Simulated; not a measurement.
# KGdS2, a composed functional: a self-consistent calculation at fixed positions

Program: an electronic-structure code (development build), plane waves with its own PAW datasets. The cell matches entry 4004087 of the Crystallography Open Database, at 1.029 times its volume per atom.

## Input

Lengths are in Å, energies in eV and positions fractional. Keys for the starting density, mixing and convergence are left out.

```yaml
crystal:
  lattice:
    - [2.058037, 3.564615, 0.0]
    - [-2.058037, 3.564615, 0.0]
    - [0.0, -2.37641, 7.375471]
  atoms:
    - { symbol: K, position: [0.0, 0.0, 0.0], spin: 0.0 }
    - { symbol: Gd, position: [0.5, 0.5, 0.5], spin: 7.0 }
    - { symbol: S, position: [0.2416, 0.2416, 0.7248], spin: 0.0 }
    - { symbol: S, position: [0.7584, 0.7584, 0.2752], spin: 0.0 }
kpoints:
  mp_grid: { grid: [3, 3, 1], shift: [0, 0, 0] }
magnetization:
  spin_polarized: true
scf:
  occupations: { method: fermi_dirac }
hamiltonian:
  pseudopotentials: { kind: paw }
  xc: { preset: r2scan0, exx: 0.144 }
basis:
  ecutwfc: 500
```

## Result

The hybrid ran on the mesh above. Its free energy and density were then corrected to a 5×5×3 mesh, by adding the change that an r2SCAN run showed between the two meshes.

- Free energy: -12707.3491 eV per cell, -3176.8373 eV per atom (its zero depends on the PAW datasets)
- Valence electrons: 39
- k-points at the start of the run: 4
- Spin: collinear
- Total spin moment of the cell: about 7.0 μB

Electrons near each atom are the smooth valence density's integral over a sphere (radii in Å: K 1.40, Gd 1.40, S 1.32). The spheres may overlap, only waves up to 11 Å⁻¹ are summed, and the values aren't ionic charges. The spin moments are the program's own, from other spheres that don't overlap.

| Atom | Electrons | Spin moment, μB |
|---|---|---|
| K 1 | 7.87 | 0.00 |
| Gd 2 | 15.47 | 7.02 |
| S 3 | 5.36 | -0.04 |
| S 4 | 5.36 | -0.04 |

Long-wave Fourier components of the smooth valence density, as its integral over the cell times exp(-iG·r), in electrons:

| h k l | d, Å | Re | Im |
|---|---|---|---|
| 0 0 1 | 7.375 | -9.70 | 0.00 |
| 0 0 2 | 3.688 | 11.0 | 0.00 |
| 0 1 0 | 3.519 | -5.49 | 0.00 |
| 1 0 0 | 3.519 | -5.49 | 0.00 |
| 1 1 -1 | 3.519 | -5.49 | 0.00 |
| 0 1 -1 | 3.393 | 10.5 | 0.00 |
| 1 0 -1 | 3.393 | 10.5 | 0.00 |
| 1 1 0 | 3.393 | 10.5 | 0.00 |
| 0 1 1 | 2.996 | 20.6 | 0.00 |
| 1 0 1 | 2.996 | 20.6 | 0.00 |
| 1 1 -2 | 2.996 | 20.6 | 0.00 |
| 0 1 -2 | 2.776 | -3.72 | 0.00 |
| 1 0 -2 | 2.776 | -3.72 | 0.00 |
| 1 1 1 | 2.776 | -3.72 | 0.00 |

This state isn't known to be the ground state.
